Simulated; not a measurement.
# BiNaF6, PBEsol: a self-consistent calculation at fixed positions

Program: an electronic-structure code (development build), plane waves with its own PAW datasets. The cell matches entry 1527497 of the Crystallography Open Database, at 0.978 times its volume per atom.

## Input

Lengths are in Å, energies in eV and positions fractional. Keys for the starting density, mixing and convergence are left out.

```yaml
crystal:
  lattice:
    - [5.427886, 0.0, 0.0]
    - [-2.713943, 4.70069, 0.0]
    - [0.0, -3.13379, 5.016258]
  atoms:
    - { symbol: Bi, position: [0.0, 0.0, 0.0] }
    - { symbol: Na, position: [0.5, 0.0, 0.5] }
    - { symbol: F, position: [0.399, 0.214, 0.24] }
    - { symbol: F, position: [0.026, 0.425, 0.24] }
    - { symbol: F, position: [0.815, 0.841, 0.24] }
    - { symbol: F, position: [0.601, 0.786, 0.76] }
    - { symbol: F, position: [0.974, 0.575, 0.76] }
    - { symbol: F, position: [0.185, 0.159, 0.76] }
kpoints:
  mp_grid: { grid: [4, 5, 4], shift: [0.0, 0.0, 0.5] }
magnetization:
  spin_polarized: false
scf:
  occupations: { method: gaussian, width: 0.1472 }
  lower_state_search: "off"
hamiltonian:
  pseudopotentials: { kind: paw }
  xc: pbesol
basis:
  ecutwfc: 420
```

## Result

- Free energy: -18520.7563 eV per cell, -2315.0945 eV per atom (its zero depends on the PAW datasets)
- Energy extrapolated to zero smearing: -18520.7563 eV per cell
- Valence electrons: 66
- k-points at the start of the run: 40
- Spin: not polarised

Electrons near each atom are the smooth valence density's integral over a sphere (radii in Å: Bi 1.40, Na 1.40, F 0.96). The spheres may overlap, only waves up to 11 Å⁻¹ are summed, and the values aren't ionic charges.

| Atom | Electrons |
|---|---|
| Bi 1 | 13.33 |
| Na 2 | 8.16 |
| F 3 | 6.67 |
| F 4 | 6.67 |
| F 5 | 6.67 |
| F 6 | 6.67 |
| F 7 | 6.67 |
| F 8 | 6.67 |

Long-wave Fourier components of the smooth valence density, as its integral over the cell times exp(-iG·r), in electrons:

| h k l | d, Å | Re | Im |
|---|---|---|---|
| 0 0 1 | 5.016 | 5.85 | 0.00 |
| 0 1 -1 | 4.487 | 10.3 | 0.00 |
| 1 0 0 | 4.487 | 10.3 | 0.00 |
| 1 -1 0 | 4.487 | 10.3 | 0.00 |
| 0 1 0 | 3.987 | 15.4 | 0.00 |
| 1 0 -1 | 3.987 | 15.4 | 0.00 |
| 1 -1 1 | 3.987 | 15.4 | 0.00 |
| 0 1 -2 | 2.937 | 16.3 | 0.00 |
| 1 0 1 | 2.937 | 16.3 | 0.00 |
| 1 -1 -1 | 2.937 | 16.3 | 0.00 |
| 1 1 -1 | 2.714 | -0.21 | 0.00 |
| 1 -2 1 | 2.714 | -0.21 | 0.00 |
| 2 -1 0 | 2.714 | -0.21 | 0.00 |
| 0 1 1 | 2.535 | -5.68 | 0.00 |

This state isn't known to be the ground state.
